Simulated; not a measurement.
# Fe10Dy2, r2SCAN: a self-consistent calculation at fixed positions

Program: an electronic-structure code (development build), plane waves with its own PAW datasets. The cell is strained, with displaced atoms. It was generated, and needn't be a real material.

## Input

Lengths are in Å, energies in eV and positions fractional. Keys for the starting density, mixing and convergence are left out.

```yaml
crystal:
  lattice:
    - [2.473631, 4.280983, -0.007636]
    - [-2.469363, 4.271141, 4.134861]
    - [2.457803, -4.279223, 4.136318]
  atoms:
    - { symbol: Fe, position: [0.326209, 0.647482, 0.325102] }
    - { symbol: Fe, position: [0.328036, 0.156388, 0.814339] }
    - { symbol: Fe, position: [0.673434, 0.83221, 0.176502] }
    - { symbol: Fe, position: [0.694879, 0.327324, 0.683678] }
    - { symbol: Fe, position: [0.500443, 0.486741, 0.974155] }
    - { symbol: Fe, position: [0.497233, 0.976124, 0.492848] }
    - { symbol: Fe, position: [0.499791, 0.254808, 0.248701] }
    - { symbol: Fe, position: [0.504641, 0.728131, 0.749388] }
    - { symbol: Fe, position: [0.99415, 0.515775, 0.015931] }
    - { symbol: Fe, position: [0.024712, 0.980111, 0.499722] }
    - { symbol: Dy, position: [0.999592, 0.019139, 0.011709] }
    - { symbol: Dy, position: [0.002759, 0.497407, 0.519547] }
kpoints:
  mp_grid: { grid: [4, 3, 3], shift: [0.5, 0.5, 0.5] }
magnetization:
  spin_polarized: false
scf:
  occupations: { method: fermi_dirac }
  lower_state_search: standard
hamiltonian:
  pseudopotentials: { kind: paw }
  xc: r2scan
basis:
  ecutwfc: 500
```

## Result

- Free energy: -66075.3800 eV per cell, -5506.2817 eV per atom (its zero depends on the PAW datasets)
- Energy extrapolated to zero smearing: -66074.7307 eV per cell
- Valence electrons: 200
- k-points at the start of the run: 18
- Spin: not polarised

Electrons near each atom are the smooth valence density's integral over a sphere (radii in Å: Fe 1.40, Dy 1.40). The spheres may overlap, only waves up to 11 Å⁻¹ are summed, and the values aren't ionic charges.

| Atom | Electrons |
|---|---|
| Fe 1 | 15.93 |
| Fe 2 | 15.84 |
| Fe 3 | 15.84 |
| Fe 4 | 15.91 |
| Fe 5 | 15.98 |
| Fe 6 | 15.89 |
| Fe 7 | 15.82 |
| Fe 8 | 16.01 |
| Fe 9 | 16.00 |
| Fe 10 | 15.95 |
| Dy 11 | 17.88 |
| Dy 12 | 17.91 |

Long-wave Fourier components of the smooth valence density, as its integral over the cell times exp(-iG·r), in electrons:

| h k l | d, Å | Re | Im |
|---|---|---|---|
| 0 1 0 | 5.947 | -3.00 | 1.03 |
| 0 0 1 | 5.938 | -0.40 | 1.78 |
| 1 0 0 | 4.281 | -19.3 | -0.86 |
| 1 1 -1 | 4.278 | -24.0 | 0.13 |
| 0 1 -1 | 4.272 | -25.0 | -0.94 |
| 1 0 -1 | 4.250 | 0.63 | 5.16 |
| 1 1 0 | 4.238 | 1.64 | -2.96 |
| 0 1 1 | 4.136 | 4.29 | -7.96 |
| 1 -1 0 | 3.015 | 0.85 | -1.03 |
| 1 1 -2 | 3.011 | 0.59 | -9.57 |
| 1 2 -1 | 3.009 | 5.40 | -2.83 |
| 1 0 1 | 3.009 | -1.12 | 2.57 |
| 1 -1 -1 | 2.979 | 23.1 | -0.16 |
| 1 0 -2 | 2.976 | 28.7 | 10.1 |

This state isn't known to be the ground state.
